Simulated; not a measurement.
# Sb2YbMg2, PBE: a self-consistent calculation at fixed positions

Program: an electronic-structure code (development build), plane waves with its own PAW datasets. The cell is a slab in vacuum. It was generated, and needn't be a real material.

## Input

Lengths are in Å, energies in eV and positions fractional. Keys for the starting density, mixing and convergence are left out.

```yaml
crystal:
  lattice:
    - [4.597877, 0.0, 0.0]
    - [-2.364879, 8.46532, 0.0]
    - [0.0, 0.0, 15.591723]
  atoms:
    - { symbol: Sb, position: [0.815029, 0.145173, 0.091258] }
    - { symbol: Sb, position: [0.566037, 0.611307, 0.128073] }
    - { symbol: Yb, position: [0.190057, 0.898823, 0.11588] }
    - { symbol: Mg, position: [0.98571, 0.452245, 0.171221] }
    - { symbol: Mg, position: [0.417148, 0.339461, 0.039534] }
kpoints:
  mp_grid: { grid: [4, 2, 1], shift: [0.5, 0.5, 0.0] }
magnetization:
  spin_polarized: false
scf:
  occupations: { method: fermi_dirac }
  lower_state_search: "off"
hamiltonian:
  pseudopotentials: { kind: paw }
  xc: pbe
basis:
  ecutwfc: 420
```

## Result

- Free energy: -30612.4504 eV per cell, -6122.4901 eV per atom (its zero depends on the PAW datasets)
- Energy extrapolated to zero smearing: -30612.4249 eV per cell
- Valence electrons: 74
- k-points at the start of the run: 4
- Spin: not polarised

Electrons near each atom are the smooth valence density's integral over a sphere (radii in Å: Sb 1.40, Yb 1.40, Mg 1.40). The spheres may overlap, only waves up to 11 Å⁻¹ are summed, and the values aren't ionic charges.

| Atom | Electrons |
|---|---|
| Sb 1 | 13.19 |
| Sb 2 | 13.24 |
| Yb 3 | 21.97 |
| Mg 4 | 8.89 |
| Mg 5 | 8.84 |

Long-wave Fourier components of the smooth valence density, as its integral over the cell times exp(-iG·r), in electrons:

| h k l | d, Å | Re | Im |
|---|---|---|---|
| 0 0 1 | 15.592 | 54.2 | -45.3 |
| 0 1 0 | 8.465 | 2.07 | 0.61 |
| 0 0 2 | 7.796 | 10.8 | -60.7 |
| 0 1 1 | 7.439 | 9.03 | -1.89 |
| 0 1 -1 | 7.439 | -0.71 | -2.16 |
| 0 1 2 | 5.735 | 11.7 | -13.0 |
| 0 1 -2 | 5.735 | 0.41 | -3.26 |
| 0 0 3 | 5.197 | -25.3 | -42.6 |
| 1 -1 0 | 4.446 | -0.17 | -7.43 |
| 0 1 3 | 4.429 | 1.98 | -25.2 |
| 0 1 -3 | 4.429 | 0.21 | -1.89 |
| 1 0 0 | 4.428 | 2.15 | -5.98 |
| 1 -1 1 | 4.275 | -1.76 | -2.67 |
| 1 -1 -1 | 4.275 | 6.51 | -9.54 |

This state isn't known to be the ground state.
